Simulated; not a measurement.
# Cu2H2, Hartree-Fock: a self-consistent calculation at fixed positions

Program: an electronic-structure code (development build), plane waves with its own PAW datasets. The cell is strained, with displaced atoms. It was generated, and needn't be a real material.

## Input

Lengths are in Å, energies in eV and positions fractional. Keys for the starting density, mixing and convergence are left out.

```yaml
crystal:
  lattice:
    - [1.493842, 2.594089, 0.003268]
    - [-1.492345, 2.593225, 0.005869]
    - [-0.004148, 0.008413, 4.766543]
  atoms:
    - { symbol: Cu, position: [0.310271, 0.337541, 0.957296] }
    - { symbol: Cu, position: [0.69393, 0.646549, 0.483378] }
    - { symbol: H, position: [0.287983, 0.318916, 0.387241] }
    - { symbol: H, position: [0.661337, 0.660277, 0.894045] }
kpoints:
  mp_grid: { grid: [4, 4, 2], shift: [0, 0, 0] }
magnetization:
  spin_polarized: false
scf:
  occupations: { method: fermi_dirac, width: 0.0307 }
hamiltonian:
  pseudopotentials: { kind: paw }
  xc: hf
basis:
  ecutwfc: 420
```

## Result

The hybrid ran on the mesh above. Its free energy and density were then corrected to a 7×7×4 mesh, by adding the change that a PBE run showed between the two meshes.

- Free energy: -13201.0144 eV per cell, -3300.2536 eV per atom (its zero depends on the PAW datasets)
- Valence electrons: 40
- k-points at the start of the run: 20
- Spin: not polarised

Electrons near each atom are the smooth valence density's integral over a sphere (radii in Å: Cu 1.40, H 0.66). The spheres may overlap, only waves up to 11 Å⁻¹ are summed, and the values aren't ionic charges.

| Atom | Electrons |
|---|---|
| Cu 1 | 18.57 |
| Cu 2 | 18.59 |
| H 3 | 0.72 |
| H 4 | 0.74 |

Long-wave Fourier components of the smooth valence density, as the integral over the cell of the density times exp(-iG·r), in electrons:

| h k l | d, Å | Re | Im |
|---|---|---|---|
| 0 0 1 | 4.766 | -0.50 | 2.70 |
| 1 1 0 | 2.594 | -16.5 | -0.76 |
| 1 0 0 | 2.589 | -10.3 | 0.04 |
| 0 1 0 | 2.587 | -16.2 | -0.82 |
| 0 0 2 | 2.383 | 24.4 | 10.7 |
| 1 1 1 | 2.282 | -3.64 | 18.7 |
| 0 1 1 | 2.277 | 4.48 | -20.8 |
| 1 0 1 | 2.275 | 3.40 | -23.4 |
| 1 1 -1 | 2.275 | 2.89 | 21.0 |
| 1 0 -1 | 2.275 | -4.03 | -21.6 |
| 0 1 -1 | 2.271 | -2.10 | -18.7 |
| 1 1 2 | 1.758 | -13.3 | -6.26 |
| 0 1 2 | 1.756 | -8.09 | -3.95 |
| 1 0 2 | 1.754 | -3.91 | -1.73 |

This state isn't known to be the ground state.
